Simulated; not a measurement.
# Ge2Ba2Sc2, PBE: a self-consistent calculation at fixed positions

Program: an electronic-structure code (development build), plane waves with its own PAW datasets. The cell is a known structure type with other elements put in, at an estimated volume. It was generated, and needn't be a real material.

## Input

Lengths are in Å, energies in eV and positions fractional. Keys for the starting density, mixing and convergence are left out.

```yaml
crystal:
  lattice:
    - [4.625049, 0.0, 0.0]
    - [-2.312525, 4.005415, 0.0]
    - [0.0, 0.0, 10.019037]
  atoms:
    - { symbol: Ge, position: [0.3333, 0.6667, 0.25] }
    - { symbol: Ge, position: [0.6666, 0.3333, 0.75] }
    - { symbol: Ba, position: [0.0, 0.0, 0.0] }
    - { symbol: Ba, position: [0.0, 0.0, 0.5] }
    - { symbol: Sc, position: [0.3333, 0.6667, 0.75] }
    - { symbol: Sc, position: [0.6666, 0.3333, 0.25] }
kpoints:
  mp_grid: { grid: [5, 5, 2], shift: [0.0, 0.0, 0.5] }
magnetization:
  spin_polarized: false
scf:
  occupations: { method: fermi_dirac }
  lower_state_search: "off"
hamiltonian:
  pseudopotentials: { kind: paw }
  xc: pbe
basis:
  ecutwfc: 420
```

## Result

- Free energy: -24762.8337 eV per cell, -4127.1389 eV per atom (its zero depends on the PAW datasets)
- Energy extrapolated to zero smearing: -24762.7415 eV per cell
- Valence electrons: 70
- k-points at the start of the run: 9
- Spin: not polarised

Electrons near each atom are the smooth valence density's integral over a sphere (radii in Å: Ge 1.40, Ba 1.40, Sc 1.40). The spheres may overlap, only waves up to 11 Å⁻¹ are summed, and the values aren't ionic charges.

| Atom | Electrons |
|---|---|
| Ge 1 | 13.01 |
| Ge 2 | 13.01 |
| Ba 3 | 7.36 |
| Ba 4 | 7.36 |
| Sc 5 | 9.55 |
| Sc 6 | 9.55 |

Long-wave Fourier components of the smooth valence density, as its integral over the cell times exp(-iG·r), in electrons:

| h k l | d, Å | Re | Im |
|---|---|---|---|
| 0 0 2 | 5.010 | -28.8 | 0.00 |
| 0 1 0 | 4.005 | -8.51 | 0.00 |
| 1 0 0 | 4.005 | -8.52 | -0.01 |
| 1 -1 0 | 4.005 | -8.52 | -0.01 |
| 0 1 1 | 3.719 | 6.20 | 0.00 |
| 0 1 -1 | 3.719 | -6.20 | 0.00 |
| 1 0 1 | 3.719 | -6.20 | 0.00 |
| 1 0 -1 | 3.719 | 6.20 | 0.00 |
| 1 -1 1 | 3.719 | 6.20 | 0.00 |
| 1 -1 -1 | 3.719 | -6.20 | 0.00 |
| 0 1 2 | 3.128 | 23.8 | 0.00 |
| 0 1 -2 | 3.128 | 23.8 | 0.00 |
| 1 0 2 | 3.128 | 23.8 | 0.01 |
| 1 0 -2 | 3.128 | 23.8 | 0.01 |

This state isn't known to be the ground state.
